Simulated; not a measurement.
# Se4HgAl2, a composed functional: a self-consistent calculation at fixed positions

Program: an electronic-structure code (development build), plane waves with its own PAW datasets. The cell is a known structure type with other elements put in, then strained and with its atoms displaced. It was generated, and needn't be a real material.

## Input

Lengths are in Å, energies in eV and positions fractional. Keys for the starting density, mixing and convergence are left out.

```yaml
crystal:
  lattice:
    - [-0.075309, 5.79856, -0.028023]
    - [6.034027, -0.075309, 0.089985]
    - [2.895908, 2.887613, -5.241531]
  atoms:
    - { symbol: Se, position: [0.320537, 0.342099, 0.764596] }
    - { symbol: Se, position: [0.633533, 0.114269, 0.211271] }
    - { symbol: Se, position: [0.884315, 0.866735, 0.762542] }
    - { symbol: Se, position: [0.119798, 0.645941, 0.253467] }
    - { symbol: Hg, position: [0.471649, 0.493434, 0.981538] }
    - { symbol: Al, position: [0.785131, 0.23607, 0.467867] }
    - { symbol: Al, position: [0.937305, 0.00623, 0.011522] }
kpoints:
  mp_grid: { grid: [4, 4, 4], shift: [0.0, 0.0, 0.5] }
magnetization:
  spin_polarized: false
scf:
  occupations: { method: fermi_dirac, width: 0.1005 }
  lower_state_search: "off"
hamiltonian:
  pseudopotentials: { kind: paw }
  xc: { exchange: { rpbe: 0.77, rpw86: 0.23 }, correlation: lyp }
basis:
  ecutwfc: 420
```

## Result

- Free energy: -36842.6972 eV per cell, -5263.2425 eV per atom (its zero depends on the PAW datasets)
- Energy extrapolated to zero smearing: -36842.6972 eV per cell
- Valence electrons: 90
- k-points at the start of the run: 32
- Spin: not polarised

Electrons near each atom are the smooth valence density's integral over a sphere (radii in Å: Se 1.40, Hg 1.40, Al 1.40). The spheres may overlap, only waves up to 11 Å⁻¹ are summed, and the values aren't ionic charges.

| Atom | Electrons |
|---|---|
| Se 1 | 15.18 |
| Se 2 | 15.35 |
| Se 3 | 15.18 |
| Se 4 | 15.06 |
| Hg 5 | 18.74 |
| Al 6 | 1.86 |
| Al 7 | 2.81 |

Long-wave Fourier components of the smooth valence density, as its integral over the cell times exp(-iG·r), in electrons:

| h k l | d, Å | Re | Im |
|---|---|---|---|
| 0 1 0 | 5.305 | -11.3 | -1.75 |
| 0 0 1 | 5.271 | 22.2 | 1.88 |
| 0 1 1 | 5.167 | -9.12 | -4.04 |
| 1 0 1 | 5.099 | -12.8 | -0.28 |
| 1 0 0 | 5.060 | -9.29 | -3.38 |
| 1 -1 0 | 4.233 | 15.2 | 2.79 |
| 1 1 1 | 4.127 | 15.2 | 2.44 |
| 1 -1 1 | 3.347 | 13.1 | 49.9 |
| 1 1 0 | 3.272 | 9.30 | 47.5 |
| 1 -1 -1 | 3.256 | 14.6 | -44.4 |
| 1 1 2 | 3.227 | 19.3 | -37.4 |
| 0 1 -1 | 3.077 | -12.6 | -0.88 |
| 1 0 2 | 3.017 | -11.2 | 2.42 |
| 0 2 1 | 3.015 | -28.9 | -2.20 |

This state isn't known to be the ground state.
